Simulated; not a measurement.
# Dy3Ag6In3, a composed functional: a self-consistent calculation at fixed positions

Program: an electronic-structure code (development build), plane waves with its own PAW datasets. The cell is a slab in vacuum. It was generated, and needn't be a real material.

## Input

Lengths are in Å, energies in eV and positions fractional. Keys for the starting density, mixing and convergence are left out.

```yaml
crystal:
  lattice:
    - [4.804029, 0.0, 0.0]
    - [-2.47032, 4.252849, 0.0]
    - [0.0, 0.0, 28.25300758]
  atoms:
    - { symbol: Dy, position: [0.96863, 0.023498, 0.30085293] }
    - { symbol: Dy, position: [0.670727, 0.432759, 0.44742187] }
    - { symbol: Dy, position: [0.276009, 0.695525, 0.60283474] }
    - { symbol: Ag, position: [0.547617, 0.228695, 0.34691105] }
    - { symbol: Ag, position: [0.216366, 0.652556, 0.49025089] }
    - { symbol: Ag, position: [0.930136, 0.009879, 0.64952922] }
    - { symbol: Ag, position: [0.992606, 0.02992, 0.41913186] }
    - { symbol: Ag, position: [0.651101, 0.317893, 0.57766872] }
    - { symbol: Ag, position: [0.14999, 0.592813, 0.69914707] }
    - { symbol: In, position: [0.328878, 0.706813, 0.40006857] }
    - { symbol: In, position: [0.944523, 0.992351, 0.53621914] }
    - { symbol: In, position: [0.457306, 0.300604, 0.65807625] }
kpoints:
  mp_grid: { grid: [4, 4, 1], shift: [0.5, 0.5, 0.0] }
magnetization:
  spin_polarized: false
scf:
  occupations: { method: fermi_dirac }
  lower_state_search: "off"
hamiltonian:
  pseudopotentials: { kind: paw }
  xc: { exchange: { rpbe: 0.46, slater: 0.54 }, correlation: lyp }
efield:
  axis: 3
  dipole_correction: true
  amplitude: -0.05
basis:
  ecutwfc: 420
```

## Result

- Free energy: -92742.3743 eV per cell, -7728.5312 eV per atom (its zero depends on the PAW datasets)
- Energy extrapolated to zero smearing: -92741.1306 eV per cell
- Valence electrons: 213
- k-points at the start of the run: 8
- Spin: not polarised

Electrons near each atom are the smooth valence density's integral over a sphere (radii in Å: Dy 1.40, Ag 1.40, In 1.40). The spheres may overlap, only waves up to 11 Å⁻¹ are summed, and the values aren't ionic charges.

| Atom | Electrons |
|---|---|
| Dy 1 | 17.83 |
| Dy 2 | 18.10 |
| Dy 3 | 18.10 |
| Ag 4 | 18.15 |
| Ag 5 | 18.23 |
| Ag 6 | 18.37 |
| Ag 7 | 18.22 |
| Ag 8 | 18.31 |
| Ag 9 | 18.01 |
| In 10 | 11.68 |
| In 11 | 11.47 |
| In 12 | 11.96 |

Long-wave Fourier components of the smooth valence density, as its integral over the cell times exp(-iG·r), in electrons:

| h k l | d, Å | Re | Im |
|---|---|---|---|
| 0 0 1 | 28.253 | -151 | 9.03 |
| 0 0 2 | 14.127 | 27.0 | -8.89 |
| 0 0 3 | 9.418 | 47.2 | -2.06 |
| 0 0 4 | 7.063 | -35.8 | 16.1 |
| 0 0 5 | 5.651 | -2.54 | -22.9 |
| 0 0 6 | 4.709 | 6.13 | 18.7 |
| 0 1 0 | 4.253 | 4.45 | -5.41 |
| 1 -1 0 | 4.212 | -4.47 | -6.12 |
| 0 1 1 | 4.205 | -11.6 | -21.8 |
| 0 1 -1 | 4.205 | 15.8 | 23.8 |
| 1 -1 1 | 4.166 | -1.86 | -11.2 |
| 1 -1 -1 | 4.166 | 15.6 | 26.4 |
| 1 0 0 | 4.154 | 17.9 | -9.48 |
| 1 0 1 | 4.110 | 9.33 | 7.73 |

This state isn't known to be the ground state.
